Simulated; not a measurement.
# Sr2CuB2BrCl, a composed functional: a self-consistent calculation at fixed positions

Program: an electronic-structure code (development build), plane waves with its own PAW datasets. The cell is a crystal's, with a point defect. It was generated, and needn't be a real material.

## Input

Lengths are in Å, energies in eV and positions fractional. Keys for the starting density, mixing and convergence are left out.

```yaml
crystal:
  lattice:
    - [0.025791, 3.97622, -0.028939]
    - [3.92431, 0.025791, -0.000772]
    - [1.976568, 2.057857, -7.82339]
  atoms:
    - { symbol: Sr, position: [0.319228, 0.410082, 0.211626] }
    - { symbol: Sr, position: [0.620732, 0.640284, 0.789793] }
    - { symbol: Cu, position: [0.998578, 0.954611, 0.000122] }
    - { symbol: B, position: [0.50355, 0.046775, 0.001466] }
    - { symbol: B, position: [0.944084, 0.499431, 0.005085] }
    - { symbol: Br, position: [0.157179, 0.182494, 0.642015] }
    - { symbol: Cl, position: [0.766749, 0.800511, 0.330071] }
kpoints:
  mp_grid: { grid: [5, 5, 3], shift: [0.5, 0.0, 0.0] }
magnetization:
  spin_polarized: false
scf:
  occupations: { method: fermi_dirac }
  lower_state_search: "off"
hamiltonian:
  pseudopotentials: { kind: paw }
  xc: { exchange: r2scan, correlation: pbesol }
basis:
  ecutwfc: 500
```

## Result

- Free energy: -17961.0845 eV per cell, -2565.8692 eV per atom (its zero depends on the PAW datasets)
- Energy extrapolated to zero smearing: -17961.0178 eV per cell
- Valence electrons: 59
- k-points at the start of the run: 38
- Spin: not polarised

Electrons near each atom are the smooth valence density's integral over a sphere (radii in Å: Sr 1.40, Cu 1.40, B 1.15, Br 1.40, Cl 1.28). The spheres may overlap, only waves up to 11 Å⁻¹ are summed, and the values aren't ionic charges.

| Atom | Electrons |
|---|---|
| Sr 1 | 8.30 |
| Sr 2 | 8.31 |
| Cu 3 | 19.48 |
| B 4 | 2.79 |
| B 5 | 2.98 |
| Br 6 | 6.25 |
| Cl 7 | 6.34 |

Long-wave Fourier components of the smooth valence density, as its integral over the cell times exp(-iG·r), in electrons:

| h k l | d, Å | Re | Im |
|---|---|---|---|
| 0 0 1 | 7.808 | 20.9 | -0.90 |
| 0 0 2 | 3.904 | 5.98 | -0.20 |
| 1 0 1 | 3.866 | 9.98 | 0.01 |
| 1 0 0 | 3.839 | 11.7 | 0.66 |
| 0 1 1 | 3.806 | 10.5 | 5.91 |
| 0 1 0 | 3.805 | 9.47 | 6.04 |
| 1 0 2 | 3.182 | 9.62 | -2.06 |
| 1 0 -1 | 3.138 | 14.3 | 0.72 |
| 0 1 2 | 3.134 | 10.7 | 1.66 |
| 0 1 -1 | 3.133 | 11.8 | 3.12 |
| 1 1 1 | 2.811 | 24.3 | 6.57 |
| 1 -1 0 | 2.775 | 24.4 | -0.73 |
| 1 1 2 | 2.654 | 14.2 | 2.79 |
| 1 1 0 | 2.636 | 6.43 | 3.28 |

This state isn't known to be the ground state.
